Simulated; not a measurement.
# OsBr, PBE: a self-consistent calculation at fixed positions

Program: an electronic-structure code (development build), plane waves with its own PAW datasets. The cell is a known structure type with other elements put in, at an estimated volume. It was generated, and needn't be a real material.

## Input

Lengths are in Å, energies in eV and positions fractional. Keys for the starting density, mixing and convergence are left out.

```yaml
crystal:
  lattice:
    - [3.61388, 0.0, 0.0]
    - [0.0, 3.61388, 0.0]
    - [0.0, 0.0, 3.61388]
  atoms:
    - { symbol: Os, position: [0.0, 0.0, 0.0] }
    - { symbol: Br, position: [0.5, 0.5, 0.5] }
kpoints:
  mp_grid: { grid: [5, 5, 5], shift: [0.0, 0.0, 0.0] }
magnetization:
  spin_polarized: false
scf:
  occupations: { method: cold, width: 0.0104 }
  lower_state_search: "off"
hamiltonian:
  pseudopotentials: { kind: paw }
  xc: pbe
basis:
  ecutwfc: 420
```

## Result

- Free energy: -14162.6914 eV per cell, -7081.3457 eV per atom (its zero depends on the PAW datasets)
- Energy extrapolated to zero smearing: -14162.6913 eV per cell
- Valence electrons: 23
- k-points at the start of the run: 10
- Spin: not polarised

Electrons near each atom are the smooth valence density's integral over a sphere (radii in Å: Os 1.40, Br 1.40). The spheres may overlap, only waves up to 11 Å⁻¹ are summed, and the values aren't ionic charges.

| Atom | Electrons |
|---|---|
| Os 1 | 14.15 |
| Br 2 | 5.85 |

Long-wave Fourier components of the smooth valence density, as its integral over the cell times exp(-iG·r), in electrons:

| h k l | d, Å | Re | Im |
|---|---|---|---|
| 0 0 1 | 3.614 | 6.93 | 0.00 |
| 0 1 0 | 3.614 | 6.93 | 0.00 |
| 1 0 0 | 3.614 | 6.93 | 0.00 |
| 0 1 1 | 2.555 | 9.41 | 0.00 |
| 0 1 -1 | 2.555 | 9.41 | 0.00 |
| 1 0 1 | 2.555 | 9.41 | 0.00 |
| 1 0 -1 | 2.555 | 9.41 | 0.00 |
| 1 1 0 | 2.555 | 9.41 | 0.00 |
| 1 -1 0 | 2.555 | 9.41 | 0.00 |
| 1 1 1 | 2.087 | 4.64 | 0.00 |
| 1 1 -1 | 2.087 | 4.64 | 0.00 |
| 1 -1 1 | 2.087 | 4.64 | 0.00 |
| 1 -1 -1 | 2.087 | 4.64 | 0.00 |
| 0 0 2 | 1.807 | 4.62 | 0.00 |

This state isn't known to be the ground state.
